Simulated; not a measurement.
# Lu2Ge2Al, r2SCAN0: a self-consistent calculation at fixed positions

Program: an electronic-structure code (development build), plane waves with its own PAW datasets. The cell is a known structure type with other elements put in, at an estimated volume. It was generated, and needn't be a real material.

## Input

Lengths are in Å, energies in eV and positions fractional. Keys for the starting density, mixing and convergence are left out.

```yaml
crystal:
  lattice:
    - [0.0, 0.0, 4.061237]
    - [4.271354, -2.873622, 2.030619]
    - [4.271354, 2.873622, -2.030619]
  atoms:
    - { symbol: Lu, position: [0.5, 0.71113, 0.71113] }
    - { symbol: Lu, position: [0.5, 0.28887, 0.28887] }
    - { symbol: Ge, position: [0.7893, 0.7107, 0.2893] }
    - { symbol: Ge, position: [0.2107, 0.2893, 0.7107] }
    - { symbol: Al, position: [0.0, 0.0, 0.0] }
kpoints:
  mp_grid: { grid: [3, 2, 2], shift: [0, 0, 0] }
magnetization:
  spin_polarized: false
scf:
  occupations: { method: fermi_dirac }
hamiltonian:
  pseudopotentials: { kind: paw }
  xc: r2scan0
basis:
  ecutwfc: 500
```

## Result

The hybrid ran on the mesh above. Its free energy and density were then corrected to a 5×4×4 mesh, by adding the change that an r2SCAN run showed between the two meshes.

- Free energy: -38626.1088 eV per cell, -7725.2218 eV per atom (its zero depends on the PAW datasets)
- Valence electrons: 81
- k-points at the start of the run: 6
- Spin: not polarised

Electrons near each atom are the smooth valence density's integral over a sphere (radii in Å: Lu 1.40, Ge 1.40, Al 1.40). The spheres may overlap, only waves up to 11 Å⁻¹ are summed, and the values aren't ionic charges.

| Atom | Electrons |
|---|---|
| Lu 1 | 22.84 |
| Lu 2 | 22.84 |
| Ge 3 | 13.27 |
| Ge 4 | 13.27 |
| Al 5 | 2.13 |

Long-wave Fourier components of the smooth valence density, as its integral over the cell times exp(-iG·r), in electrons:

| h k l | d, Å | Re | Im |
|---|---|---|---|
| 0 0 1 | 4.769 | -14.4 | 0.00 |
| 0 1 0 | 4.769 | -14.4 | 0.00 |
| 0 1 1 | 4.271 | -11.6 | 0.00 |
| 1 0 -1 | 3.668 | -11.4 | 0.00 |
| 1 1 0 | 3.668 | -11.4 | 0.00 |
| 1 0 0 | 3.317 | -30.5 | 0.00 |
| 1 1 -1 | 3.317 | -30.5 | 0.00 |
| 0 1 -1 | 2.874 | 17.1 | 0.00 |
| 1 0 -2 | 2.620 | 32.3 | 0.00 |
| 1 1 1 | 2.620 | 32.3 | 0.00 |
| 1 2 0 | 2.620 | 32.3 | 0.00 |
| 1 -1 -1 | 2.620 | 32.3 | 0.00 |
| 0 1 2 | 2.552 | 16.4 | 0.00 |
| 0 2 1 | 2.552 | 16.4 | 0.00 |

This state isn't known to be the ground state.
